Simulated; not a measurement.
# BaPb2, PBEsol: a self-consistent calculation at fixed positions

Program: an electronic-structure code (development build), plane waves with its own PAW datasets. The cell is a known structure type with other elements put in, at an estimated volume. It was generated, and needn't be a real material.

## Input

Lengths are in Å, energies in eV and positions fractional. Keys for the starting density, mixing and convergence are left out.

```yaml
crystal:
  lattice:
    - [0.0, 3.816573, 3.816573]
    - [3.816573, 0.0, 3.816573]
    - [3.816573, 3.816573, 0.0]
  atoms:
    - { symbol: Ba, position: [0.0, 0.0, 0.0] }
    - { symbol: Pb, position: [0.25, 0.25, 0.25] }
    - { symbol: Pb, position: [0.75, 0.75, 0.75] }
kpoints:
  mp_grid: { grid: [4, 4, 4], shift: [0.0, 0.0, 0.0] }
magnetization:
  spin_polarized: false
scf:
  occupations: { method: fermi_dirac, width: 0.0981 }
  lower_state_search: "off"
hamiltonian:
  pseudopotentials: { kind: paw }
  xc: pbesol
basis:
  ecutwfc: 420
```

## Result

- Free energy: -29372.5673 eV per cell, -9790.8558 eV per atom (its zero depends on the PAW datasets)
- Energy extrapolated to zero smearing: -29372.5448 eV per cell
- Valence electrons: 38
- k-points at the start of the run: 8
- Spin: not polarised

Electrons near each atom are the smooth valence density's integral over a sphere (radii in Å: Ba 1.40, Pb 1.40). The spheres may overlap, only waves up to 11 Å⁻¹ are summed, and the values aren't ionic charges.

| Atom | Electrons |
|---|---|
| Ba 1 | 7.49 |
| Pb 2 | 12.03 |
| Pb 3 | 12.03 |

Long-wave Fourier components of the smooth valence density, as its integral over the cell times exp(-iG·r), in electrons:

| h k l | d, Å | Re | Im |
|---|---|---|---|
| 0 1 0 | 4.407 | 5.71 | 0.00 |
| 1 0 0 | 4.407 | 5.71 | 0.00 |
| 1 1 1 | 4.407 | 5.71 | 0.00 |
| 0 0 1 | 4.407 | 5.71 | 0.00 |
| 1 1 0 | 3.817 | -13.5 | 0.00 |
| 0 1 1 | 3.817 | -13.5 | 0.00 |
| 1 0 1 | 3.817 | -13.5 | 0.00 |
| 1 -1 0 | 2.699 | 15.9 | 0.00 |
| 0 1 -1 | 2.699 | 15.9 | 0.00 |
| 1 0 -1 | 2.699 | 15.9 | 0.00 |
| 1 2 1 | 2.699 | 15.9 | 0.00 |
| 2 1 1 | 2.699 | 15.9 | 0.00 |
| 1 1 2 | 2.699 | 15.9 | 0.00 |
| 1 2 0 | 2.301 | 1.73 | 0.00 |

This state isn't known to be the ground state.
